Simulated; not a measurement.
# La2Cu2Si2, BLYP +U: a self-consistent calculation at fixed positions

Program: an electronic-structure code (development build), plane waves with its own PAW datasets. The cell is strained, with displaced atoms. It was generated, and needn't be a real material.

## Input

Lengths are in Å, energies in eV and positions fractional. Keys for the starting density, mixing and convergence are left out.

```yaml
crystal:
  lattice:
    - [4.232997, 0.001562, -0.001483]
    - [-2.115146, 3.661178, 0.011712]
    - [-0.002836, 0.024218, 8.106671]
  atoms:
    - { symbol: La, position: [0.995626, 0.993064, 0.996938] }
    - { symbol: La, position: [0.009486, 0.000111, 0.501389] }
    - { symbol: Cu, position: [0.347577, 0.665533, 0.252472], spin: 1, spin_axis: [-0.00035, 0.00299, 1.0] }
    - { symbol: Cu, position: [0.652855, 0.324412, 0.741758], spin: -1, spin_axis: [-0.00035, 0.00299, 1.0] }
    - { symbol: Si, position: [0.338, 0.668697, 0.752907] }
    - { symbol: Si, position: [0.661079, 0.329673, 0.248699] }
kpoints:
  mp_grid: { grid: [5, 5, 3], shift: [0.0, 0.5, 0.5] }
magnetization:
  noncollinear: true
  spin_orbit: false
scf:
  occupations: { method: cold, width: 0.1546 }
hamiltonian:
  pseudopotentials: { kind: paw }
  xc: blyp
  hubbard:
    projectors: all-electron-ortho-atomic
    sites: [{ species: Cu, l: d, u_eff: 2.97 }]
basis:
  ecutwfc: 420
```

## Result

- Free energy: -27087.7689 eV per cell, -4514.6282 eV per atom (its zero depends on the PAW datasets)
- Energy extrapolated to zero smearing: -27087.7687 eV per cell
- Valence electrons: 68
- k-points at the start of the run: 75
- Spin: spinor wavefunctions, with every site's spin moment under 0.01 μB

Electrons near each atom are the smooth valence density's integral over a sphere (radii in Å: La 1.40, Cu 1.40, Si 1.40). The spheres may overlap, only waves up to 11 Å⁻¹ are summed, and the values aren't ionic charges.

| Atom | Electrons |
|---|---|
| La 1 | 8.25 |
| La 2 | 8.27 |
| Cu 3 | 18.74 |
| Cu 4 | 18.75 |
| Si 5 | 3.50 |
| Si 6 | 3.48 |

Eigenvalues of the Hubbard occupation matrices (spin and orbital together):

- Cu 3 3d: 0.97 0.97 0.97 0.97 0.98 0.98 0.98 0.98 0.98 0.98
- Cu 4 3d: 0.97 0.97 0.97 0.97 0.98 0.98 0.98 0.98 0.98 0.98

Long-wave Fourier components of the smooth valence density, as the integral over the cell of the density times exp(-iG·r), in electrons:

| h k l | d, Å | Re | Im |
|---|---|---|---|
| 0 0 1 | 8.107 | -1.14 | 0.23 |
| 0 0 2 | 4.053 | -24.7 | -1.01 |
| 1 0 0 | 3.666 | -9.37 | -0.16 |
| 1 -1 0 | 3.664 | -5.07 | 0.06 |
| 0 1 0 | 3.662 | -6.16 | -0.25 |
| 0 1 1 | 3.345 | 24.6 | 1.71 |
| 1 0 1 | 3.343 | -21.8 | 0.12 |
| 1 -1 -1 | 3.343 | -24.2 | 1.47 |
| 1 0 -1 | 3.337 | 23.0 | -0.25 |
| 1 -1 1 | 3.334 | 25.2 | -0.05 |
| 0 1 -1 | 3.330 | -23.7 | -0.24 |
| 0 1 2 | 2.725 | 19.1 | 1.00 |
| 1 -1 -2 | 2.723 | 21.5 | -1.28 |
| 1 0 2 | 2.722 | 25.1 | 0.56 |

This state isn't known to be the ground state.
